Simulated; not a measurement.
# Nb2AgBa3O9, r2SCAN: a self-consistent calculation at fixed positions

Program: an electronic-structure code (development build), plane waves with its own PAW datasets. The cell is a known structure type with other elements put in, at an estimated volume. It was generated, and needn't be a real material.

## Input

Lengths are in Å, energies in eV and positions fractional. Keys for the starting density, mixing and convergence are left out.

```yaml
crystal:
  lattice:
    - [2.922327, 5.061607, 0.0]
    - [-2.922317, 5.061607, 0.0]
    - [0.0, 0.0, 7.183199]
  atoms:
    - { symbol: Nb, position: [0.3333, 0.3334, 0.174] }
    - { symbol: Nb, position: [0.6667, 0.6666, 0.826] }
    - { symbol: Ag, position: [0.0, 0.0, 0.5] }
    - { symbol: Ba, position: [0.0, 0.0, 0.0] }
    - { symbol: Ba, position: [0.3333, 0.3334, 0.6659] }
    - { symbol: Ba, position: [0.6667, 0.6666, 0.3341] }
    - { symbol: O, position: [0.5, 0.5, 0.0] }
    - { symbol: O, position: [0.0, 0.5, 0.0] }
    - { symbol: O, position: [0.5, 0.0, 0.0] }
    - { symbol: O, position: [0.1732, 0.1732, 0.3216] }
    - { symbol: O, position: [0.6536, 0.1732, 0.3216] }
    - { symbol: O, position: [0.1732, 0.6536, 0.3216] }
    - { symbol: O, position: [0.3464, 0.8268, 0.6784] }
    - { symbol: O, position: [0.8268, 0.8268, 0.6784] }
    - { symbol: O, position: [0.8268, 0.3464, 0.6784] }
kpoints:
  mp_grid: { grid: [4, 4, 3], shift: [0.0, 0.0, 0.0] }
magnetization:
  spin_polarized: false
scf:
  occupations: { method: cold, width: 0.018 }
  lower_state_search: "off"
hamiltonian:
  pseudopotentials: { kind: paw }
  xc: r2scan
basis:
  ecutwfc: 500
```

## Result

- Free energy: -39759.5191 eV per cell, -2650.6346 eV per atom (its zero depends on the PAW datasets)
- Energy extrapolated to zero smearing: -39759.5182 eV per cell
- Valence electrons: 129
- k-points at the start of the run: 17
- Spin: not polarised

Electrons near each atom are the smooth valence density's integral over a sphere (radii in Å: Nb 1.40, Ag 1.40, Ba 1.40, O 0.95). The spheres may overlap, only waves up to 11 Å⁻¹ are summed, and the values aren't ionic charges.

| Atom | Electrons |
|---|---|
| Nb 1 | 11.94 |
| Nb 2 | 11.94 |
| Ag 3 | 18.24 |
| Ba 4 | 7.37 |
| Ba 5 | 7.36 |
| Ba 6 | 7.36 |
| O 7 | 5.75 |
| O 8 | 5.75 |
| O 9 | 5.75 |
| O 10 | 5.74 |
| O 11 | 5.74 |
| O 12 | 5.74 |
| O 13 | 5.74 |
| O 14 | 5.74 |
| O 15 | 5.74 |

Long-wave Fourier components of the smooth valence density, as its integral over the cell times exp(-iG·r), in electrons:

| h k l | d, Å | Re | Im |
|---|---|---|---|
| 0 0 1 | 7.183 | -4.96 | 0.00 |
| 1 0 0 | 5.062 | 4.81 | 0.00 |
| 1 1 0 | 5.062 | 4.81 | 0.00 |
| 0 1 0 | 5.062 | 4.79 | 0.00 |
| 1 0 1 | 4.138 | -32.1 | 0.00 |
| 1 0 -1 | 4.138 | -3.46 | 0.00 |
| 1 1 1 | 4.138 | -3.46 | 0.00 |
| 1 1 -1 | 4.138 | -32.1 | 0.00 |
| 0 1 1 | 4.138 | -32.1 | 0.00 |
| 0 1 -1 | 4.138 | -3.46 | 0.00 |
| 0 0 2 | 3.592 | 1.39 | 0.00 |
| 1 0 2 | 2.929 | 7.21 | 0.00 |
| 1 0 -2 | 2.929 | 21.8 | 0.00 |
| 1 1 2 | 2.929 | 21.8 | 0.00 |

This state isn't known to be the ground state.
